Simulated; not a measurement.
# Al9N7, PBE: a self-consistent calculation at fixed positions

Program: an electronic-structure code (development build), plane waves with its own PAW datasets. The cell is a crystal's, with a point defect. It was generated, and needn't be a real material.

## Input

Lengths are in Å, energies in eV and positions fractional. Keys for the starting density, mixing and convergence are left out.

```yaml
crystal:
  lattice:
    - [-2.0e-05, 3.917101, 3.930372]
    - [3.952836, 0.002014, 3.928337]
    - [3.958617, 3.920848, -0.003767]
  atoms:
    - { symbol: Al, position: [0.999259, 0.023495, 0.965904] }
    - { symbol: Al, position: [0.006123, 0.992399, 0.494241] }
    - { symbol: Al, position: [0.995004, 0.497275, 0.990716] }
    - { symbol: Al, position: [0.008749, 0.485845, 0.51413] }
    - { symbol: Al, position: [0.491375, 0.019241, 0.991284] }
    - { symbol: Al, position: [0.494124, 0.995598, 0.516582] }
    - { symbol: Al, position: [0.504408, 0.493629, 0.0082] }
    - { symbol: Al, position: [0.491023, 0.494612, 0.50446] }
    - { symbol: "N", position: [0.239066, 0.258275, 0.260371] }
    - { symbol: "N", position: [0.238858, 0.260014, 0.757792] }
    - { symbol: "N", position: [0.258663, 0.731678, 0.265995] }
    - { symbol: Al, position: [0.257529, 0.754277, 0.746775] }
    - { symbol: "N", position: [0.750747, 0.250786, 0.251199] }
    - { symbol: "N", position: [0.754188, 0.251588, 0.736226] }
    - { symbol: "N", position: [0.753986, 0.756302, 0.239076] }
    - { symbol: "N", position: [0.740645, 0.771514, 0.7697] }
kpoints:
  mp_grid: { grid: [4, 4, 4], shift: [0.0, 0.0, 0.0] }
magnetization:
  spin_polarized: false
scf:
  occupations: { method: tetrahedron }
hamiltonian:
  pseudopotentials: { kind: paw }
  xc: pbe
total_charge: -1
basis:
  ecutwfc: 420
```

## Result

- Free energy: -7505.0346 eV per cell, -469.0647 eV per atom (its zero depends on the PAW datasets)
- Valence electrons: 63
- k-points at the start of the run: 36
- Spin: not polarised

Electrons near each atom are the smooth valence density's integral over a sphere (radii in Å: Al 1.40, N 1.02). The spheres may overlap, only waves up to 11 Å⁻¹ are summed, and the values aren't ionic charges.

| Atom | Electrons |
|---|---|
| Al 1 | 4.16 |
| Al 2 | 4.22 |
| Al 3 | 4.33 |
| Al 4 | 4.03 |
| Al 5 | 4.04 |
| Al 6 | 3.98 |
| Al 7 | 4.04 |
| Al 8 | 4.33 |
| N 9 | 5.33 |
| N 10 | 5.50 |
| N 11 | 5.34 |
| Al 12 | 4.80 |
| N 13 | 5.36 |
| N 14 | 5.40 |
| N 15 | 5.22 |
| N 16 | 5.38 |

Long-wave Fourier components of the smooth valence density, as its integral over the cell times exp(-iG·r), in electrons:

| h k l | d, Å | Re | Im |
|---|---|---|---|
| 0 0 1 | 4.549 | -0.15 | -1.67 |
| 1 0 0 | 4.543 | 0.27 | 2.06 |
| 1 1 1 | 4.543 | -1.22 | -2.54 |
| 0 1 0 | 4.540 | -0.28 | -2.80 |
| 0 1 1 | 3.956 | 2.57 | 1.61 |
| 1 1 0 | 3.931 | -2.43 | 0.28 |
| 1 0 1 | 3.918 | -2.40 | 1.29 |
| 1 0 -1 | 2.791 | 2.49 | 0.80 |
| 1 2 1 | 2.786 | 2.60 | -0.38 |
| 1 1 2 | 2.786 | 2.49 | -1.24 |
| 1 -1 0 | 2.782 | 2.65 | 2.23 |
| 0 1 -1 | 2.776 | -2.58 | -0.26 |
| 2 1 1 | 2.775 | -2.74 | -0.34 |
| 0 1 2 | 2.384 | -0.52 | 2.80 |

This state isn't known to be the ground state.
